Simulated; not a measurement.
# Bi4S4Cr4, a composed functional +U: a self-consistent calculation at fixed positions

Program: an electronic-structure code (development build), plane waves with its own PAW datasets. The cell is a known structure type with other elements put in, at an estimated volume. It was generated, and needn't be a real material.

## Input

Lengths are in Å, energies in eV and positions fractional. Keys for the starting density, mixing and convergence are left out.

```yaml
crystal:
  lattice:
    - [7.323608, 0.0, 0.0]
    - [0.0, 8.85773, 0.0]
    - [0.0, 0.0, 3.661804]
  atoms:
    - { symbol: Bi, position: [0.138, 0.135, 0.25] }
    - { symbol: Bi, position: [0.862, 0.865, 0.75] }
    - { symbol: Bi, position: [0.638, 0.365, 0.25] }
    - { symbol: Bi, position: [0.362, 0.635, 0.75] }
    - { symbol: S, position: [0.8, 0.04, 0.25] }
    - { symbol: S, position: [0.2, 0.96, 0.75] }
    - { symbol: S, position: [0.3, 0.46, 0.25] }
    - { symbol: S, position: [0.7, 0.54, 0.75] }
    - { symbol: Cr, position: [0.48, 0.82, 0.25] }
    - { symbol: Cr, position: [0.52, 0.18, 0.75] }
    - { symbol: Cr, position: [0.98, 0.68, 0.25] }
    - { symbol: Cr, position: [0.02, 0.32, 0.75] }
kpoints:
  mp_grid: { grid: [3, 2, 5], shift: [0.0, 0.0, 0.5] }
magnetization:
  spin_polarized: false
scf:
  occupations: { method: methfessel_paxton, width: 0.1464 }
  lower_state_search: "off"
hamiltonian:
  pseudopotentials: { kind: paw }
  xc: { exchange: r2scan, correlation: pbesol }
  hubbard:
    projectors: atomic
    sites: [{ species: Cr, l: d, u: 4.51, j: 0.66 }]
basis:
  ecutwfc: 500
```

## Result

- Free energy: -66851.3151 eV per cell, -5570.9429 eV per atom (its zero depends on the PAW datasets)
- Energy extrapolated to zero smearing: -66851.3158 eV per cell
- Valence electrons: 140
- k-points at the start of the run: 12
- Spin: not polarised

Electrons near each atom are the smooth valence density's integral over a sphere (radii in Å: Bi 1.40, S 1.32, Cr 1.40). The spheres may overlap, only waves up to 11 Å⁻¹ are summed, and the values aren't ionic charges.

| Atom | Electrons |
|---|---|
| Bi 1 | 13.11 |
| Bi 2 | 13.11 |
| Bi 3 | 13.11 |
| Bi 4 | 13.11 |
| S 5 | 5.62 |
| S 6 | 5.62 |
| S 7 | 5.62 |
| S 8 | 5.62 |
| Cr 9 | 13.13 |
| Cr 10 | 13.13 |
| Cr 11 | 13.13 |
| Cr 12 | 13.13 |

Eigenvalues of the Hubbard occupation matrices (for one spin):

- Cr 9 3d: 0.09 0.10 0.81 0.92 0.95
- Cr 10 3d: 0.09 0.10 0.81 0.92 0.95
- Cr 11 3d: 0.09 0.10 0.81 0.92 0.95
- Cr 12 3d: 0.09 0.10 0.81 0.92 0.95

Long-wave Fourier components of the smooth valence density, as its integral over the cell times exp(-iG·r), in electrons:

| h k l | d, Å | Re | Im |
|---|---|---|---|
| 1 1 0 | 5.644 | 5.67 | 0.00 |
| 1 -1 0 | 5.644 | 5.67 | 0.00 |
| 0 2 0 | 4.429 | -20.6 | 0.00 |
| 1 2 0 | 3.790 | -18.7 | 0.00 |
| 1 -2 0 | 3.790 | 18.7 | 0.00 |
| 2 0 0 | 3.662 | 23.6 | 0.00 |
| 0 1 1 | 3.384 | 6.98 | 0.00 |
| 0 1 -1 | 3.384 | -6.98 | 0.00 |
| 2 1 0 | 3.384 | -33.6 | 0.00 |
| 2 -1 0 | 3.384 | 33.6 | 0.00 |
| 1 1 1 | 3.072 | -8.15 | 0.00 |
| 1 1 -1 | 3.072 | 8.15 | 0.00 |
| 1 -1 1 | 3.072 | -8.15 | 0.00 |
| 1 -1 -1 | 3.072 | 8.15 | 0.00 |

This state isn't known to be the ground state.
